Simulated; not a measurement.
# Cu3Nd, PBE: a self-consistent calculation at fixed positions

Program: an electronic-structure code (development build), plane waves with its own PAW datasets. The cell is a known structure type with other elements put in, then strained and with its atoms displaced. It was generated, and needn't be a real material.

## Input

Lengths are in Å, energies in eV and positions fractional. Keys for the starting density, mixing and convergence are left out.

```yaml
crystal:
  lattice:
    - [4.080709, -0.005236, -0.007914]
    - [-0.005236, 4.063419, 0.015294]
    - [-0.007914, 0.015294, 4.105582]
  atoms:
    - { symbol: Cu, position: [0.013257, 0.502994, 0.502075] }
    - { symbol: Cu, position: [0.51977, 0.000905, 0.489831] }
    - { symbol: Cu, position: [0.489022, 0.501071, 0.995884] }
    - { symbol: Nd, position: [0.015126, 0.9951, 0.967107] }
kpoints:
  mp_grid: { grid: [5, 5, 5], shift: [0.5, 0.5, 0.0] }
magnetization:
  spin_polarized: false
scf:
  occupations: { method: fermi_dirac }
  lower_state_search: "off"
hamiltonian:
  pseudopotentials: { kind: paw }
  xc: pbe
basis:
  ecutwfc: 420
```

## Result

- Free energy: -27204.0523 eV per cell, -6801.0131 eV per atom (its zero depends on the PAW datasets)
- Energy extrapolated to zero smearing: -27203.7417 eV per cell
- Valence electrons: 71
- k-points at the start of the run: 63
- Spin: not polarised

Electrons near each atom are the smooth valence density's integral over a sphere (radii in Å: Cu 1.40, Nd 1.40). The spheres may overlap, only waves up to 11 Å⁻¹ are summed, and the values aren't ionic charges.

| Atom | Electrons |
|---|---|
| Cu 1 | 18.41 |
| Cu 2 | 18.39 |
| Cu 3 | 18.41 |
| Nd 4 | 11.62 |

Long-wave Fourier components of the smooth valence density, as its integral over the cell times exp(-iG·r), in electrons:

| h k l | d, Å | Re | Im |
|---|---|---|---|
| 0 0 1 | 4.106 | -7.53 | 1.46 |
| 1 0 0 | 4.081 | -7.31 | -1.32 |
| 0 1 0 | 4.063 | -7.39 | 0.60 |
| 1 0 -1 | 2.900 | -8.54 | -4.18 |
| 0 1 1 | 2.899 | -8.21 | -0.10 |
| 1 0 1 | 2.889 | -7.98 | -0.16 |
| 1 -1 0 | 2.883 | -8.01 | 2.92 |
| 0 1 -1 | 2.877 | -8.11 | 0.30 |
| 1 1 0 | 2.876 | -7.90 | 3.81 |
| 1 -1 -1 | 2.368 | 42.4 | -3.82 |
| 1 1 1 | 2.358 | 42.5 | -0.54 |
| 1 1 -1 | 2.353 | 42.2 | -4.32 |
| 1 -1 1 | 2.350 | 42.5 | -0.02 |
| 0 0 2 | 2.053 | 37.7 | 3.12 |

This state isn't known to be the ground state.
